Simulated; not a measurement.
# Li2, LDA: a self-consistent calculation at fixed positions

Program: an electronic-structure code (development build), plane waves with its own PAW datasets. The cell matches entry 9011003 of the Crystallography Open Database, at 0.990 times its volume per atom.

## Input

Lengths are in Å, energies in eV and positions fractional. Keys for the starting density, mixing and convergence are left out.

```yaml
crystal:
  lattice:
    - [3.10046034, 0.0, 0.0]
    - [-1.55023017, 2.68508237, 0.0]
    - [0.0, 0.0, 5.07574559]
  atoms:
    - { symbol: Li, position: [0.33333, 0.66667, 0.25] }
    - { symbol: Li, position: [0.66666, 0.33333, 0.75] }
kpoints:
  mp_grid: { grid: [7, 7, 4], shift: [0.0, 0.0, 0.5] }
magnetization:
  spin_polarized: false
scf:
  occupations: { method: gaussian, width: 0.1733 }
  lower_state_search: "off"
hamiltonian:
  pseudopotentials: { kind: paw }
  xc: lda
basis:
  ecutwfc: 420
```

## Result

- Free energy: -403.2936 eV per cell, -201.6468 eV per atom (its zero depends on the PAW datasets)
- Energy extrapolated to zero smearing: -403.2893 eV per cell
- Valence electrons: 6
- k-points at the start of the run: 16
- Spin: not polarised

Electrons near each atom are the smooth valence density's integral over a sphere (radii in Å: Li 1.40). The spheres may overlap, only waves up to 11 Å⁻¹ are summed, and the values aren't ionic charges.

| Atom | Electrons |
|---|---|
| Li 1 | 2.48 |
| Li 2 | 2.48 |

Long-wave Fourier components of the smooth valence density, as its integral over the cell times exp(-iG·r), in electrons:

| h k l | d, Å | Re | Im |
|---|---|---|---|
| 0 1 0 | 2.685 | -1.69 | 0.00 |
| 1 0 0 | 2.685 | -1.69 | 0.00 |
| 1 -1 0 | 2.685 | -1.69 | 0.00 |
| 0 0 2 | 2.538 | -3.29 | 0.00 |
| 0 1 1 | 2.373 | 2.79 | 0.00 |
| 0 1 -1 | 2.373 | -2.79 | 0.00 |
| 1 0 1 | 2.373 | -2.79 | 0.00 |
| 1 0 -1 | 2.373 | 2.79 | 0.00 |
| 1 -1 1 | 2.373 | 2.79 | 0.00 |
| 1 -1 -1 | 2.373 | -2.79 | 0.00 |
| 0 1 2 | 1.844 | 1.43 | 0.00 |
| 0 1 -2 | 1.844 | 1.43 | 0.00 |
| 1 0 2 | 1.844 | 1.43 | 0.00 |
| 1 0 -2 | 1.844 | 1.43 | 0.00 |

This state isn't known to be the ground state.
